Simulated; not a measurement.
# SnTl2Cl6, PBEsol: a self-consistent calculation at fixed positions

Program: an electronic-structure code (development build), plane waves with its own PAW datasets. The cell is a known structure type with other elements put in, then strained and with its atoms displaced. It was generated, and needn't be a real material.

## Input

Lengths are in Å, energies in eV and positions fractional. Keys for the starting density, mixing and convergence are left out.

```yaml
crystal:
  lattice:
    - [0.053705, 6.999552, 0.031121]
    - [6.604254, 0.053705, -0.187878]
    - [3.461831, 3.504623, -4.826223]
  atoms:
    - { symbol: Sn, position: [0.001747, 0.971004, 0.997595] }
    - { symbol: Tl, position: [0.265802, 0.715178, 0.514572] }
    - { symbol: Tl, position: [0.754265, 0.265928, 0.523882] }
    - { symbol: Cl, position: [0.275195, 0.266992, 0.510505] }
    - { symbol: Cl, position: [0.755909, 0.721136, 0.542557] }
    - { symbol: Cl, position: [0.281667, 0.281905, 0.991788] }
    - { symbol: Cl, position: [0.306575, 0.7719, 0.933785] }
    - { symbol: Cl, position: [0.723332, 0.720871, 0.040128] }
    - { symbol: Cl, position: [0.700979, 0.242473, 0.014012] }
kpoints:
  mp_grid: { grid: [3, 4, 4], shift: [0.0, 0.5, 0.0] }
magnetization:
  spin_polarized: false
scf:
  occupations: { method: fermi_dirac }
  lower_state_search: "off"
hamiltonian:
  pseudopotentials: { kind: paw }
  xc: pbesol
basis:
  ecutwfc: 420
```

## Result

- Free energy: -34913.3464 eV per cell, -3879.2607 eV per atom (its zero depends on the PAW datasets)
- Energy extrapolated to zero smearing: -34913.3446 eV per cell
- Valence electrons: 82
- k-points at the start of the run: 24
- Spin: not polarised

Electrons near each atom are the smooth valence density's integral over a sphere (radii in Å: Sn 1.40, Tl 1.40, Cl 1.28). The spheres may overlap, only waves up to 11 Å⁻¹ are summed, and the values aren't ionic charges.

| Atom | Electrons |
|---|---|
| Sn 1 | 12.21 |
| Tl 2 | 11.13 |
| Tl 3 | 11.12 |
| Cl 4 | 6.24 |
| Cl 5 | 6.14 |
| Cl 6 | 6.13 |
| Cl 7 | 6.18 |
| Cl 8 | 6.21 |
| Cl 9 | 6.14 |

Long-wave Fourier components of the smooth valence density, as its integral over the cell times exp(-iG·r), in electrons:

| h k l | d, Å | Re | Im |
|---|---|---|---|
| 1 0 0 | 5.658 | 4.19 | 0.07 |
| 1 0 1 | 5.605 | 9.88 | -0.02 |
| 0 1 1 | 5.564 | 13.3 | 1.57 |
| 0 1 0 | 5.277 | 5.11 | 1.62 |
| 1 1 1 | 4.839 | 1.80 | 4.35 |
| 1 -1 0 | 4.762 | 2.25 | -1.45 |
| 0 0 1 | 4.742 | 1.55 | 4.87 |
| 2 0 1 | 3.499 | 16.3 | -6.70 |
| 1 1 2 | 3.447 | 16.0 | 5.19 |
| 1 -1 -1 | 3.443 | 16.6 | -0.34 |
| 1 1 0 | 3.330 | 15.6 | 1.61 |
| 0 2 1 | 3.298 | 14.4 | 2.83 |
| 1 -1 1 | 3.283 | 15.5 | -5.06 |
| 2 1 2 | 2.973 | 10.1 | -0.09 |

This state isn't known to be the ground state.
